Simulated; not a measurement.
# NS2Cl6Sb, r2SCAN: a self-consistent calculation at fixed positions

Program: an electronic-structure code (development build), plane waves with its own PAW datasets. The cell is strained, with displaced atoms. It was generated, and needn't be a real material.

## Input

Lengths are in Å, energies in eV and positions fractional. Keys for the starting density, mixing and convergence are left out.

```yaml
crystal:
  lattice:
    - [-0.006663, 0.001834, 7.105455]
    - [4.703786, -4.021465, 3.547311]
    - [4.690521, 3.99823, -3.556075]
  atoms:
    - { symbol: "N", position: [0.999552, 0.505912, 0.497332] }
    - { symbol: S, position: [0.189598, 0.314427, 0.690303] }
    - { symbol: S, position: [0.80548, 0.688006, 0.315401] }
    - { symbol: Cl, position: [0.295641, 0.706264, 0.296504] }
    - { symbol: Cl, position: [0.698237, 0.305927, 0.70993] }
    - { symbol: Sb, position: [0.999169, 0.001385, 0.00271] }
    - { symbol: Cl, position: [0.231791, 0.175519, 0.177016] }
    - { symbol: Cl, position: [0.235798, 0.82528, 0.818709] }
    - { symbol: Cl, position: [0.761935, 0.180995, 0.186553] }
    - { symbol: Cl, position: [0.75961, 0.828908, 0.826485] }
kpoints:
  mp_grid: { grid: [4, 3, 3], shift: [0.5, 0.5, 0.5] }
magnetization:
  spin_polarized: false
scf:
  occupations: { method: gaussian, width: 0.0456 }
  lower_state_search: "off"
hamiltonian:
  pseudopotentials: { kind: paw }
  xc: r2scan
basis:
  ecutwfc: 500
```

## Result

- Free energy: -15201.2495 eV per cell, -1520.1250 eV per atom (its zero depends on the PAW datasets)
- Energy extrapolated to zero smearing: -15201.2495 eV per cell
- Valence electrons: 74
- k-points at the start of the run: 18
- Spin: not polarised

Electrons near each atom are the smooth valence density's integral over a sphere (radii in Å: N 1.02, S 1.32, Cl 1.28, Sb 1.40). The spheres may overlap, only waves up to 11 Å⁻¹ are summed, and the values aren't ionic charges.

| Atom | Electrons |
|---|---|
| N 1 | 5.39 |
| S 2 | 5.67 |
| S 3 | 5.92 |
| Cl 4 | 6.23 |
| Cl 5 | 6.21 |
| Sb 6 | 13.22 |
| Cl 7 | 6.25 |
| Cl 8 | 6.21 |
| Cl 9 | 6.21 |
| Cl 10 | 6.23 |

Long-wave Fourier components of the smooth valence density, as its integral over the cell times exp(-iG·r), in electrons:

| h k l | d, Å | Re | Im |
|---|---|---|---|
| 0 1 0 | 6.115 | 11.6 | 0.00 |
| 0 0 1 | 6.085 | 11.5 | -0.26 |
| 1 0 -1 | 5.672 | 11.0 | 0.66 |
| 1 1 0 | 5.662 | 11.5 | -0.44 |
| 1 0 0 | 5.320 | 18.0 | 0.08 |
| 1 1 -1 | 5.317 | 18.5 | 0.09 |
| 0 1 1 | 4.697 | 21.0 | -0.80 |
| 0 1 -1 | 4.011 | 20.2 | -0.04 |
| 2 1 -1 | 3.553 | 11.1 | -0.10 |
| 1 -1 -1 | 3.529 | 12.2 | 0.30 |
| 1 2 0 | 3.524 | 12.1 | -0.43 |
| 1 0 -2 | 3.517 | 13.5 | 0.33 |
| 1 1 1 | 3.513 | 12.0 | -0.40 |
| 1 -1 0 | 3.280 | 3.78 | -0.18 |

This state isn't known to be the ground state.
